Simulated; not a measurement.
# Ge2Ru2Li, a composed functional: a self-consistent calculation at fixed positions

Program: an electronic-structure code (development build), plane waves with its own PAW datasets. The cell is a known structure type with other elements put in, at an estimated volume. It was generated, and needn't be a real material.

## Input

Lengths are in Å, energies in eV and positions fractional. Keys for the starting density, mixing and convergence are left out.

```yaml
crystal:
  lattice:
    - [0.0, 3.903229, 0.0]
    - [3.903229, 0.0, 0.0]
    - [1.951615, 1.951615, -4.551764]
  atoms:
    - { symbol: Ge, position: [0.38, 0.38, 0.24] }
    - { symbol: Ge, position: [0.62, 0.62, 0.76] }
    - { symbol: Ru, position: [0.75, 0.25, 0.5] }
    - { symbol: Ru, position: [0.25, 0.75, 0.5] }
    - { symbol: Li, position: [0.0, 0.0, 0.0] }
kpoints:
  mp_grid: { grid: [5, 5, 4], shift: [0.0, 0.0, 0.5] }
magnetization:
  spin_polarized: false
scf:
  occupations: { method: fermi_dirac }
  lower_state_search: "off"
hamiltonian:
  pseudopotentials: { kind: paw }
  xc: { exchange: r2scan, correlation: pbesol }
basis:
  ecutwfc: 500
```

## Result

- Free energy: -20618.0944 eV per cell, -4123.6189 eV per atom (its zero depends on the PAW datasets)
- Energy extrapolated to zero smearing: -20618.0418 eV per cell
- Valence electrons: 63
- k-points at the start of the run: 30
- Spin: not polarised

Electrons near each atom are the smooth valence density's integral over a sphere (radii in Å: Ge 1.40, Ru 1.40, Li 1.40). The spheres may overlap, only waves up to 11 Å⁻¹ are summed, and the values aren't ionic charges.

| Atom | Electrons |
|---|---|
| Ge 1 | 14.28 |
| Ge 2 | 14.28 |
| Ru 3 | 15.77 |
| Ru 4 | 15.77 |
| Li 5 | 2.63 |

Long-wave Fourier components of the smooth valence density, as its integral over the cell times exp(-iG·r), in electrons:

| h k l | d, Å | Re | Im |
|---|---|---|---|
| 0 0 1 | 4.552 | -21.8 | 0.00 |
| 0 1 0 | 3.587 | -13.5 | 0.00 |
| 0 1 1 | 3.587 | -13.5 | 0.00 |
| 1 0 0 | 3.587 | -13.5 | 0.00 |
| 1 0 1 | 3.587 | -13.5 | 0.00 |
| 1 -1 0 | 2.760 | 2.30 | 0.00 |
| 1 1 1 | 2.760 | 2.30 | 0.00 |
| 0 1 2 | 2.396 | 12.4 | 0.00 |
| 1 0 2 | 2.396 | 12.4 | 0.00 |
| 0 1 -1 | 2.396 | 12.4 | 0.00 |
| 1 0 -1 | 2.396 | 12.4 | 0.00 |
| 1 1 0 | 2.360 | 17.5 | 0.00 |
| 1 1 2 | 2.360 | 17.5 | 0.00 |
| 1 -1 1 | 2.360 | 17.5 | 0.00 |

This state isn't known to be the ground state.
